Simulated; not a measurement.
# Au4I2Si2, PBE: a self-consistent calculation at fixed positions

Program: an electronic-structure code (development build), plane waves with its own PAW datasets. The cell is a known structure type with other elements put in, then strained and with its atoms displaced. It was generated, and needn't be a real material.

## Input

Lengths are in Å, energies in eV and positions fractional. Keys for the starting density, mixing and convergence are left out.

```yaml
crystal:
  lattice:
    - [2.468857, 4.143551, -0.037363]
    - [-2.403649, 4.105904, 0.009874]
    - [-0.091648, -0.030792, 9.440146]
  atoms:
    - { symbol: Au, position: [0.331058, 0.328775, 0.085134] }
    - { symbol: Au, position: [0.664027, 0.672909, 0.590721] }
    - { symbol: Au, position: [0.337582, 0.336151, 0.410623] }
    - { symbol: Au, position: [0.660234, 0.669422, 0.915339] }
    - { symbol: I, position: [0.663245, 0.666936, 0.250815] }
    - { symbol: I, position: [0.337166, 0.33796, 0.752488] }
    - { symbol: Si, position: [0.976236, 0.011679, 0.003799] }
    - { symbol: Si, position: [0.002128, 0.999846, 0.497897] }
kpoints:
  mp_grid: { grid: [4, 4, 2], shift: [0.5, 0.0, 0.5] }
magnetization:
  spin_polarized: false
scf:
  occupations: { method: fermi_dirac }
  lower_state_search: "off"
hamiltonian:
  pseudopotentials: { kind: paw }
  xc: pbe
basis:
  ecutwfc: 420
```

## Result

- Free energy: -68890.0665 eV per cell, -8611.2583 eV per atom (its zero depends on the PAW datasets)
- Energy extrapolated to zero smearing: -68889.9698 eV per cell
- Valence electrons: 118
- k-points at the start of the run: 16
- Spin: not polarised

Electrons near each atom are the smooth valence density's integral over a sphere (radii in Å: Au 1.40, I 1.40, Si 1.40). The spheres may overlap, only waves up to 11 Å⁻¹ are summed, and the values aren't ionic charges.

| Atom | Electrons |
|---|---|
| Au 1 | 17.71 |
| Au 2 | 17.70 |
| Au 3 | 17.70 |
| Au 4 | 17.71 |
| I 5 | 14.96 |
| I 6 | 14.96 |
| Si 7 | 2.78 |
| Si 8 | 2.75 |

Long-wave Fourier components of the smooth valence density, as its integral over the cell times exp(-iG·r), in electrons:

| h k l | d, Å | Re | Im |
|---|---|---|---|
| 0 0 1 | 9.439 | 0.77 | -0.05 |
| 0 0 2 | 4.719 | 5.87 | 0.35 |
| 1 0 0 | 4.223 | -39.5 | -0.04 |
| 0 1 0 | 4.166 | -37.4 | 0.39 |
| 1 1 0 | 4.124 | -37.0 | 0.31 |
| 1 0 -1 | 3.884 | 4.37 | 0.12 |
| 0 1 1 | 3.830 | -4.90 | -0.78 |
| 1 0 1 | 3.827 | -4.61 | -0.65 |
| 0 1 -1 | 3.793 | 4.78 | -0.54 |
| 1 1 -1 | 3.788 | -4.70 | -0.71 |
| 1 1 1 | 3.771 | 3.26 | -0.28 |
| 1 0 -2 | 3.179 | 0.98 | 0.66 |
| 0 0 3 | 3.146 | 2.02 | -0.15 |
| 0 1 2 | 3.144 | 2.83 | -1.10 |

This state isn't known to be the ground state.
